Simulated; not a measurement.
# Sc2Fe4, a composed functional: a self-consistent calculation at fixed positions

Program: an electronic-structure code (development build), plane waves with its own PAW datasets. The cell is strained, with displaced atoms. It was generated, and needn't be a real material.

## Input

Lengths are in Å, energies in eV and positions fractional. Keys for the starting density, mixing and convergence are left out.

```yaml
crystal:
  lattice:
    - [0.009077, 3.582629, 3.603439]
    - [3.517198, 0.082193, 3.530324]
    - [3.558755, 3.55107, 0.040636]
  atoms:
    - { symbol: Sc, position: [0.989564, 0.992293, 0.00915] }
    - { symbol: Sc, position: [0.260221, 0.248332, 0.256947] }
    - { symbol: Fe, position: [0.623352, 0.604747, 0.635741] }
    - { symbol: Fe, position: [0.123356, 0.62791, 0.621761] }
    - { symbol: Fe, position: [0.633303, 0.615991, 0.124014] }
    - { symbol: Fe, position: [0.615946, 0.137045, 0.625451] }
kpoints:
  mp_grid: { grid: [5, 5, 5], shift: [0.5, 0.5, 0.0] }
magnetization:
  spin_polarized: false
scf:
  occupations: { method: fermi_dirac }
  lower_state_search: "off"
hamiltonian:
  pseudopotentials: { kind: paw }
  xc: { exchange: { rpw86: 0.5, pbe: 0.5 }, correlation: lda }
basis:
  ecutwfc: 420
```

## Result

- Free energy: -22420.1533 eV per cell, -3736.6922 eV per atom (its zero depends on the PAW datasets)
- Energy extrapolated to zero smearing: -22419.9591 eV per cell
- Valence electrons: 86
- k-points at the start of the run: 63
- Spin: not polarised

Electrons near each atom are the smooth valence density's integral over a sphere (radii in Å: Sc 1.40, Fe 1.40). The spheres may overlap, only waves up to 11 Å⁻¹ are summed, and the values aren't ionic charges.

| Atom | Electrons |
|---|---|
| Sc 1 | 9.64 |
| Sc 2 | 9.64 |
| Fe 3 | 15.90 |
| Fe 4 | 15.88 |
| Fe 5 | 15.90 |
| Fe 6 | 15.92 |

Long-wave Fourier components of the smooth valence density, as the integral over the cell of the density times exp(-iG·r), in electrons:

| h k l | d, Å | Re | Im |
|---|---|---|---|
| 1 1 1 | 4.133 | -10.7 | -9.80 |
| 1 0 0 | 4.118 | -11.4 | 11.3 |
| 0 0 1 | 4.070 | -10.6 | 10.9 |
| 0 1 0 | 4.006 | -12.9 | 8.85 |
| 1 1 0 | 3.545 | 2.08 | 1.33 |
| 0 1 1 | 3.533 | 0.97 | 0.12 |
| 1 0 1 | 3.524 | 0.19 | 0.86 |
| 2 1 1 | 2.541 | 10.7 | -1.35 |
| 1 0 -1 | 2.514 | 10.6 | 2.66 |
| 1 1 2 | 2.513 | 10.6 | -0.88 |
| 1 2 1 | 2.491 | 10.7 | -0.28 |
| 1 -1 0 | 2.477 | 10.5 | -4.23 |
| 0 1 -1 | 2.460 | 10.2 | 2.64 |
| 2 1 0 | 2.158 | 17.3 | 18.4 |

This state isn't known to be the ground state. Spin polarisation was switched off, and a magnetic state may lie much lower.
